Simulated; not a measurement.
# Ge2BLi4, r2SCANh: a self-consistent calculation at fixed positions

Program: an electronic-structure code (development build), plane waves with its own PAW datasets. The cell is strained, with displaced atoms. It was generated, and needn't be a real material.

## Input

Lengths are in Å, energies in eV and positions fractional. Keys for the starting density, mixing and convergence are left out.

```yaml
crystal:
  lattice:
    - [4.240346, 0.003242, -0.03081]
    - [-2.117365, 3.852601, 0.03963]
    - [-2.161418, 1.321416, 6.063181]
  atoms:
    - { symbol: Ge, position: [0.407616, 0.596461, 0.21584] }
    - { symbol: Ge, position: [0.272775, 0.732466, 0.805814] }
    - { symbol: B, position: [0.126766, 0.870443, 0.378596] }
    - { symbol: Li, position: [0.829442, 0.155705, 0.509273] }
    - { symbol: Li, position: [0.699377, 0.298516, 0.10361] }
    - { symbol: Li, position: [0.006017, 0.000561, 0.997253] }
    - { symbol: Li, position: [0.53815, 0.457913, 0.616439] }
kpoints:
  mp_grid: { grid: [4, 3, 2], shift: [0, 0, 0] }
magnetization:
  spin_polarized: false
scf:
  occupations: { method: fermi_dirac, width: 0.0954 }
hamiltonian:
  pseudopotentials: { kind: paw }
  xc: r2scanh
basis:
  ecutwfc: 500
```

## Result

The hybrid ran on the mesh above. Its free energy and density were then corrected to a 5×5×3 mesh, by adding the change that an r2SCAN run showed between the two meshes.

- Free energy: -9580.9324 eV per cell, -1368.7046 eV per atom (its zero depends on the PAW datasets)
- Valence electrons: 43
- k-points at the start of the run: 14
- Spin: not polarised

Electrons near each atom are the smooth valence density's integral over a sphere (radii in Å: Ge 1.40, B 1.15, Li 1.40). The spheres may overlap, only waves up to 11 Å⁻¹ are summed, and the values aren't ionic charges.

| Atom | Electrons |
|---|---|
| Ge 1 | 12.98 |
| Ge 2 | 12.96 |
| B 3 | 2.26 |
| Li 4 | 2.70 |
| Li 5 | 2.86 |
| Li 6 | 2.88 |
| Li 7 | 2.84 |

Long-wave Fourier components of the smooth valence density, as its integral over the cell times exp(-iG·r), in electrons:

| h k l | d, Å | Re | Im |
|---|---|---|---|
| 0 0 1 | 6.039 | 5.39 | -1.71 |
| 0 1 0 | 3.760 | -8.27 | 14.1 |
| 1 -1 -1 | 3.650 | -8.13 | 13.7 |
| 1 0 0 | 3.637 | -8.85 | -13.6 |
| 0 1 1 | 3.563 | -5.08 | 10.3 |
| 1 0 -1 | 3.447 | -5.19 | -10.1 |
| 1 -1 0 | 3.413 | -4.98 | 10.2 |
| 0 0 2 | 3.019 | -11.9 | -0.12 |
| 0 1 -1 | 2.917 | 2.64 | -1.09 |
| 1 -1 -2 | 2.898 | 2.87 | -1.26 |
| 1 0 1 | 2.865 | 2.81 | 0.83 |
| 0 1 2 | 2.657 | 3.32 | -8.06 |
| 1 0 -2 | 2.603 | 3.47 | 7.89 |
| 1 -1 1 | 2.569 | 3.22 | -7.90 |

This state isn't known to be the ground state.
